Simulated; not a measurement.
# Ag2Bi4, a composed functional: a self-consistent calculation at fixed positions

Program: an electronic-structure code (development build), plane waves with its own PAW datasets. The cell is a known structure type with other elements put in, at an estimated volume, with no exact symmetry. It was generated, and needn't be a real material.

## Input

Lengths are in Å, energies in eV and positions fractional. Keys for the starting density, mixing and convergence are left out.

```yaml
crystal:
  lattice:
    - [4.48833678, 0.00494717, -0.00426076]
    - [2.23444213, -8.80073374, -0.00175942]
    - [0.00422139, 0.00018674, -4.46257336]
  atoms:
    - { symbol: Ag, position: [0.064093, 0.77717, 0.750498] }
    - { symbol: Ag, position: [0.888219, 0.218887, 0.248734] }
    - { symbol: Bi, position: [0.752925, 0.505295, 0.762529] }
    - { symbol: Bi, position: [0.24613, 0.5274, 0.237195] }
    - { symbol: Bi, position: [0.426462, 0.126599, 0.735167] }
    - { symbol: Bi, position: [0.570768, 0.897878, 0.238674] }
kpoints:
  mp_grid: { grid: [4, 2, 4], shift: [0.5, 0.5, 0.5] }
magnetization:
  spin_polarized: false
scf:
  occupations: { method: cold, width: 0.0922 }
  lower_state_search: "off"
hamiltonian:
  pseudopotentials: { kind: paw }
  xc: { exchange: { pbe: 0.3, rpbe: 0.7 }, correlation: vwn5 }
basis:
  ecutwfc: 420
```

## Result

- Free energy: -65324.8841 eV per cell, -10887.4807 eV per atom (its zero depends on the PAW datasets)
- Energy extrapolated to zero smearing: -65324.8821 eV per cell
- Valence electrons: 98
- k-points at the start of the run: 16
- Spin: not polarised

Electrons near each atom are the smooth valence density's integral over a sphere (radii in Å: Ag 1.40, Bi 1.40). The spheres may overlap, only waves up to 11 Å⁻¹ are summed, and the values aren't ionic charges.

| Atom | Electrons |
|---|---|
| Ag 1 | 17.96 |
| Ag 2 | 17.92 |
| Bi 3 | 12.85 |
| Bi 4 | 12.85 |
| Bi 5 | 12.83 |
| Bi 6 | 12.83 |

Long-wave Fourier components of the smooth valence density, as its integral over the cell times exp(-iG·r), in electrons:

| h k l | d, Å | Re | Im |
|---|---|---|---|
| 0 1 0 | 8.803 | -0.07 | 1.29 |
| 0 0 1 | 4.463 | 1.67 | -0.02 |
| 0 2 0 | 4.402 | -5.20 | -5.54 |
| 1 0 0 | 4.351 | 7.21 | 3.78 |
| 1 1 0 | 4.347 | 0.87 | 4.65 |
| 0 1 -1 | 3.981 | 13.0 | 2.76 |
| 0 1 1 | 3.980 | -16.3 | -0.34 |
| 1 -1 0 | 3.569 | -19.0 | -2.19 |
| 1 2 0 | 3.561 | -29.2 | -1.06 |
| 0 2 -1 | 3.134 | -3.25 | 3.33 |
| 0 2 1 | 3.134 | 5.90 | -1.23 |
| 1 0 1 | 3.118 | 4.57 | 2.69 |
| 1 1 1 | 3.117 | -6.72 | -4.85 |
| 1 0 -1 | 3.113 | -3.97 | -1.44 |

This state isn't known to be the ground state.
